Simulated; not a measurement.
# Bi2Cd2I2Se4, PBE: a self-consistent calculation at fixed positions

Program: an electronic-structure code (development build), plane waves with its own PAW datasets. The cell is strained, with displaced atoms. It was generated, and needn't be a real material.

## Input

Lengths are in Å, energies in eV and positions fractional. Keys for the starting density, mixing and convergence are left out.

```yaml
crystal:
  lattice:
    - [0.033621, 4.188149, -0.078787]
    - [6.75056, -2.039301, 0.214211]
    - [-0.105758, 0.192808, -9.827814]
  atoms:
    - { symbol: Bi, position: [0.286194, 0.5721, 0.313375] }
    - { symbol: Bi, position: [0.698745, 0.424501, 0.679017] }
    - { symbol: Cd, position: [0.007739, 0.00828, 0.500001] }
    - { symbol: Cd, position: [0.992884, 0.997604, 0.001324] }
    - { symbol: I, position: [0.359304, 0.729986, 0.922731] }
    - { symbol: I, position: [0.63192, 0.278383, 0.071202] }
    - { symbol: Se, position: [0.921465, 0.839385, 0.254243] }
    - { symbol: Se, position: [0.0648, 0.147085, 0.734166] }
    - { symbol: Se, position: [0.361458, 0.720908, 0.55748] }
    - { symbol: Se, position: [0.639497, 0.286066, 0.436093] }
kpoints:
  mp_grid: { grid: [5, 3, 2], shift: [0.0, 0.5, 0.0] }
magnetization:
  spin_polarized: false
scf:
  occupations: { method: fermi_dirac }
  lower_state_search: "off"
hamiltonian:
  pseudopotentials: { kind: paw }
  xc: pbe
basis:
  ecutwfc: 420
```

## Result

- Free energy: -78207.9834 eV per cell, -7820.7983 eV per atom (its zero depends on the PAW datasets)
- Energy extrapolated to zero smearing: -78207.9831 eV per cell
- Valence electrons: 168
- k-points at the start of the run: 16
- Spin: not polarised

Electrons near each atom are the smooth valence density's integral over a sphere (radii in Å: Bi 1.40, Cd 1.40, I 1.40, Se 1.40). The spheres may overlap, only waves up to 11 Å⁻¹ are summed, and the values aren't ionic charges.

| Atom | Electrons |
|---|---|
| Bi 1 | 12.73 |
| Bi 2 | 12.73 |
| Cd 3 | 18.77 |
| Cd 4 | 18.68 |
| I 5 | 15.13 |
| I 6 | 15.12 |
| Se 7 | 15.04 |
| Se 8 | 15.07 |
| Se 9 | 15.06 |
| Se 10 | 15.10 |

Long-wave Fourier components of the smooth valence density, as its integral over the cell times exp(-iG·r), in electrons:

| h k l | d, Å | Re | Im |
|---|---|---|---|
| 0 0 1 | 9.816 | -13.1 | -0.53 |
| 0 1 0 | 6.764 | 19.5 | 0.05 |
| 0 1 -1 | 5.669 | -0.71 | 0.12 |
| 0 1 1 | 5.476 | 18.9 | 3.52 |
| 0 0 2 | 4.908 | 27.8 | -1.55 |
| 0 1 -2 | 4.044 | 35.0 | -0.48 |
| 1 0 0 | 4.018 | 16.1 | 0.26 |
| 1 -1 0 | 3.979 | 17.8 | -0.77 |
| 0 1 2 | 3.904 | 11.1 | -2.46 |
| 1 0 1 | 3.753 | 10.5 | 1.09 |
| 1 -1 1 | 3.751 | -9.96 | -0.45 |
| 1 0 -1 | 3.684 | -7.67 | 1.52 |
| 1 -1 -1 | 3.628 | 10.8 | -0.28 |
| 0 2 0 | 3.382 | -11.6 | 0.51 |

This state isn't known to be the ground state.
